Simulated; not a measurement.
# BaPtGe3, PBE: a self-consistent calculation at fixed positions

Program: an electronic-structure code (development build), plane waves with its own PAW datasets. The cell is strained, with displaced atoms. It was generated, and needn't be a real material.

## Input

Lengths are in Å, energies in eV and positions fractional. Keys for the starting density, mixing and convergence are left out.

```yaml
crystal:
  lattice:
    - [0.023112, 4.528958, -0.001531]
    - [4.538151, 0.023112, 0.01461]
    - [2.264249, 2.277752, -5.094267]
  atoms:
    - { symbol: Ba, position: [0.004749, 0.005546, 0.99424] }
    - { symbol: Pt, position: [0.639771, 0.663843, 0.692345] }
    - { symbol: Ge, position: [0.391096, 0.403627, 0.20212] }
    - { symbol: Ge, position: [0.751275, 0.2482, 0.491429] }
    - { symbol: Ge, position: [0.218902, 0.73431, 0.502045] }
kpoints:
  mp_grid: { grid: [4, 4, 4], shift: [0.0, 0.5, 0.5] }
magnetization:
  spin_polarized: false
scf:
  occupations: { method: fermi_dirac, width: 0.107 }
  lower_state_search: "off"
hamiltonian:
  pseudopotentials: { kind: paw }
  xc: pbe
basis:
  ecutwfc: 420
```

## Result

- Free energy: -31360.5726 eV per cell, -6272.1145 eV per atom (its zero depends on the PAW datasets)
- Energy extrapolated to zero smearing: -31360.5435 eV per cell
- Valence electrons: 70
- k-points at the start of the run: 32
- Spin: not polarised

Electrons near each atom are the smooth valence density's integral over a sphere (radii in Å: Ba 1.40, Pt 1.40, Ge 1.40). The spheres may overlap, only waves up to 11 Å⁻¹ are summed, and the values aren't ionic charges.

| Atom | Electrons |
|---|---|
| Ba 1 | 7.38 |
| Pt 2 | 17.21 |
| Ge 3 | 12.99 |
| Ge 4 | 13.09 |
| Ge 5 | 13.11 |

Long-wave Fourier components of the smooth valence density, as its integral over the cell times exp(-iG·r), in electrons:

| h k l | d, Å | Re | Im |
|---|---|---|---|
| 0 0 1 | 5.101 | -19.2 | 2.23 |
| 0 1 0 | 4.156 | -11.9 | 5.11 |
| 1 0 1 | 4.140 | -12.2 | -5.84 |
| 1 0 0 | 4.138 | -9.78 | 3.47 |
| 0 1 1 | 4.136 | -11.7 | -3.79 |
| 1 1 1 | 3.222 | 5.74 | -3.00 |
| 1 -1 0 | 3.189 | 5.10 | 1.76 |
| 0 1 -1 | 2.730 | 16.7 | -7.14 |
| 1 1 0 | 2.729 | 19.9 | 1.97 |
| 1 0 2 | 2.720 | 15.7 | 7.48 |
| 1 1 2 | 2.719 | 19.7 | 3.88 |
| 1 0 -1 | 2.718 | 13.0 | -5.66 |
| 0 1 2 | 2.713 | 15.7 | 5.72 |
| 1 -1 1 | 2.710 | 19.4 | 1.26 |

This state isn't known to be the ground state.
